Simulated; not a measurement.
# Si4Mn4Dy4, PBE: a self-consistent calculation at fixed positions

Program: an electronic-structure code (development build), plane waves with its own PAW datasets. The cell is a crystal's, with a point defect. It was generated, and needn't be a real material.

## Input

Lengths are in Å, energies in eV and positions fractional. Keys for the starting density, mixing and convergence are left out.

```yaml
crystal:
  lattice:
    - [6.762077, -0.014754, 0.062419]
    - [-0.008584, 4.107642, -0.016683]
    - [0.071777, -0.032975, 7.948631]
  atoms:
    - { symbol: Si, position: [0.265814, 0.275202, 0.363185] }
    - { symbol: Mn, position: [0.204167, 0.717378, 0.869748] }
    - { symbol: Si, position: [0.793807, 0.275677, 0.135713] }
    - { symbol: Si, position: [0.724843, 0.763696, 0.635652] }
    - { symbol: Si, position: [0.120438, 0.225814, 0.068884] }
    - { symbol: Mn, position: [0.391855, 0.714558, 0.567445] }
    - { symbol: Mn, position: [0.605442, 0.197991, 0.40426] }
    - { symbol: Mn, position: [0.875265, 0.721145, 0.929724] }
    - { symbol: Dy, position: [0.025085, 0.230774, 0.694048] }
    - { symbol: Dy, position: [0.468059, 0.73231, 0.167203] }
    - { symbol: Dy, position: [0.537524, 0.24282, 0.804886] }
    - { symbol: Dy, position: [0.996558, 0.761289, 0.325841] }
kpoints:
  mp_grid: { grid: [3, 5, 3], shift: [0.5, 0.0, 0.5] }
magnetization:
  spin_polarized: false
scf:
  occupations: { method: fermi_dirac }
  lower_state_search: "off"
hamiltonian:
  pseudopotentials: { kind: paw }
  xc: pbe
basis:
  ecutwfc: 420
```

## Result

- Free energy: -60547.1733 eV per cell, -5045.5978 eV per atom (its zero depends on the PAW datasets)
- Energy extrapolated to zero smearing: -60545.6362 eV per cell
- Valence electrons: 156
- k-points at the start of the run: 23
- Spin: not polarised

Electrons near each atom are the smooth valence density's integral over a sphere (radii in Å: Si 1.40, Mn 1.40, Dy 1.40). The spheres may overlap, only waves up to 11 Å⁻¹ are summed, and the values aren't ionic charges.

| Atom | Electrons |
|---|---|
| Si 1 | 3.59 |
| Mn 2 | 14.65 |
| Si 3 | 3.57 |
| Si 4 | 3.53 |
| Si 5 | 3.49 |
| Mn 6 | 14.47 |
| Mn 7 | 14.48 |
| Mn 8 | 14.60 |
| Dy 9 | 18.03 |
| Dy 10 | 18.01 |
| Dy 11 | 18.02 |
| Dy 12 | 18.04 |

Long-wave Fourier components of the smooth valence density, as the integral over the cell of the density times exp(-iG·r), in electrons:

| h k l | d, Å | Re | Im |
|---|---|---|---|
| 0 0 1 | 7.947 | -0.71 | 12.5 |
| 1 0 0 | 6.761 | -4.99 | -4.62 |
| 1 0 1 | 5.197 | 11.1 | 7.56 |
| 1 0 -1 | 5.104 | -2.05 | -5.34 |
| 0 1 0 | 4.107 | -1.77 | 20.2 |
| 0 0 2 | 3.974 | -20.0 | 19.2 |
| 0 1 -1 | 3.661 | -29.0 | 17.4 |
| 0 1 1 | 3.637 | 17.4 | 12.1 |
| 1 -1 0 | 3.517 | -16.6 | -4.67 |
| 1 1 0 | 3.504 | 17.9 | 14.3 |
| 1 0 2 | 3.454 | -14.0 | 15.2 |
| 1 0 -2 | 3.399 | 4.95 | -8.94 |
| 2 0 0 | 3.381 | 43.3 | -0.28 |
| 1 -1 1 | 3.236 | 1.77 | -9.93 |

This state isn't known to be the ground state. Spin polarisation was switched off, and a magnetic state may lie much lower.
